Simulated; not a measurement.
# Al2CuTe4, PBE: a self-consistent calculation at fixed positions

Program: an electronic-structure code (development build), plane waves with its own PAW datasets. The cell is a known structure type with other elements put in, at an estimated volume. It was generated, and needn't be a real material.

## Input

Lengths are in Å, energies in eV and positions fractional. Keys for the starting density, mixing and convergence are left out.

```yaml
crystal:
  lattice:
    - [0.0, 5.916845, 0.0]
    - [5.916845, 0.0, 0.0]
    - [2.958423, 2.958423, -6.025861]
  atoms:
    - { symbol: Al, position: [0.5, 0.5, 0.0] }
    - { symbol: Cu, position: [0.0, 0.0, 0.0] }
    - { symbol: Al, position: [0.75, 0.25, 0.5] }
    - { symbol: Te, position: [0.375, 0.375, 0.75] }
    - { symbol: Te, position: [0.625, 0.125, 0.25] }
    - { symbol: Te, position: [0.875, 0.875, 0.75] }
    - { symbol: Te, position: [0.125, 0.625, 0.25] }
kpoints:
  mp_grid: { grid: [4, 4, 3], shift: [0.0, 0.0, 0.0] }
magnetization:
  spin_polarized: false
scf:
  occupations: { method: fermi_dirac, width: 0.0196 }
  lower_state_search: "off"
hamiltonian:
  pseudopotentials: { kind: paw }
  xc: pbe
basis:
  ecutwfc: 420
```

## Result

- Free energy: -35621.8977 eV per cell, -5088.8425 eV per atom (its zero depends on the PAW datasets)
- Energy extrapolated to zero smearing: -35621.8945 eV per cell
- Valence electrons: 89
- k-points at the start of the run: 26
- Spin: not polarised

Electrons near each atom are the smooth valence density's integral over a sphere (radii in Å: Al 1.40, Cu 1.40, Te 1.40). The spheres may overlap, only waves up to 11 Å⁻¹ are summed, and the values aren't ionic charges.

| Atom | Electrons |
|---|---|
| Al 1 | 2.20 |
| Cu 2 | 18.56 |
| Al 3 | 2.22 |
| Te 4 | 14.23 |
| Te 5 | 14.23 |
| Te 6 | 14.23 |
| Te 7 | 14.23 |

Long-wave Fourier components of the smooth valence density, as its integral over the cell times exp(-iG·r), in electrons:

| h k l | d, Å | Re | Im |
|---|---|---|---|
| 0 0 1 | 6.026 | 17.6 | 0.00 |
| 0 1 0 | 5.311 | 15.6 | -1.65 |
| 0 1 1 | 5.311 | 15.6 | 1.65 |
| 1 0 0 | 5.311 | 15.6 | 1.65 |
| 1 0 1 | 5.311 | 15.6 | -1.65 |
| 1 1 1 | 4.184 | 16.3 | 0.00 |
| 1 -1 0 | 4.184 | 16.3 | 0.00 |
| 1 1 0 | 3.437 | 16.9 | 41.9 |
| 1 1 2 | 3.437 | 16.9 | -41.9 |
| 1 -1 1 | 3.437 | 16.9 | 41.9 |
| 1 -1 -1 | 3.437 | 16.9 | -41.9 |
| 0 1 2 | 3.324 | 14.5 | -0.58 |
| 0 1 -1 | 3.324 | 14.5 | 0.57 |
| 1 0 2 | 3.324 | 14.5 | 0.57 |

This state isn't known to be the ground state.
